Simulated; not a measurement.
# MnCo, PBE with spin-orbit coupling: a self-consistent calculation at fixed positions

Program: an electronic-structure code (development build), plane waves with its own PAW datasets. The cell is a known structure type with other elements put in, at an estimated volume, with no exact symmetry. It was generated, and needn't be a real material.

## Input

Lengths are in Å, energies in eV and positions fractional. Keys for the starting density, mixing and convergence are left out.

```yaml
crystal:
  lattice:
    - [2.71145057, 0.05520058, -0.05582121]
    - [-1.46001853, 2.28014252, 0.00164727]
    - [0.14513711, 0.12433664, 4.20130392]
  atoms:
    - { symbol: Mn, position: [0.330918328, 0.662532257, 0.256292077], spin: 4.47, spin_axis: [0.0, 0.0, 1.0] }
    - { symbol: Co, position: [0.668020713, 0.346654657, 0.749413258], spin: 2.98, spin_axis: [0.86603, 0.0, 0.5] }
kpoints:
  mp_grid: { grid: [8, 8, 4], shift: [0.0, 0.0, 0.5] }
magnetization:
  noncollinear: true
  spin_orbit: true
scf:
  occupations: { method: cold, width: 0.2267 }
hamiltonian:
  pseudopotentials: { kind: paw_fr }
  xc: pbe
basis:
  ecutwfc: 420
```

## Result

The moments were held by a constraint that the input above leaves out: spin_locking {"lock_directions": true}.

- Free energy: -9024.6740 eV per cell, -4512.3370 eV per atom (its zero depends on the PAW datasets)
- Energy extrapolated to zero smearing: -9024.6763 eV per cell
- Valence electrons: 32
- k-points at the start of the run: 256
- Spin: spinor wavefunctions
- Total spin moment of the cell: about (1.4, 0.0, 4.1) μB

Electrons near each atom are the smooth valence density's integral over a sphere (radii in Å: Mn 1.40, Co 1.39). The spheres may overlap, only waves up to 11 Å⁻¹ are summed, and the values aren't ionic charges. The spin moments are the program's own, under a smooth weight round each atom that overlaps its neighbours', so an atom can show some of a neighbour's spin and they needn't add up to the total.

| Atom | Electrons | Spin moment (x, y, z), μB |
|---|---|---|
| Mn 1 | 14.55 | 0.00, 0.00, 3.06 |
| Co 2 | 16.63 | 1.39, 0.00, 0.85 |

Long-wave Fourier components of the smooth valence density, as its integral over the cell times exp(-iG·r), in electrons:

| h k l | d, Å | Re | Im |
|---|---|---|---|
| 0 0 1 | 4.205 | -0.54 | 2.19 |
| 1 -1 0 | 2.364 | -9.01 | -2.20 |
| 1 0 0 | 2.313 | -9.45 | 1.84 |
| 0 1 0 | 2.309 | -10.6 | -1.49 |
| 0 0 2 | 2.102 | -17.7 | 0.55 |
| 1 -1 1 | 2.064 | 15.7 | -0.67 |
| 1 -1 -1 | 2.057 | -15.3 | 0.20 |
| 1 0 1 | 2.045 | -14.9 | -0.81 |
| 0 1 1 | 2.039 | 14.6 | -1.75 |
| 0 1 -1 | 2.010 | -14.1 | 1.29 |
| 1 0 -1 | 2.009 | 15.0 | 1.26 |
| 1 -1 2 | 1.574 | 5.60 | 1.68 |
| 1 0 2 | 1.573 | 6.88 | -1.82 |
| 0 1 2 | 1.568 | 6.78 | 1.18 |
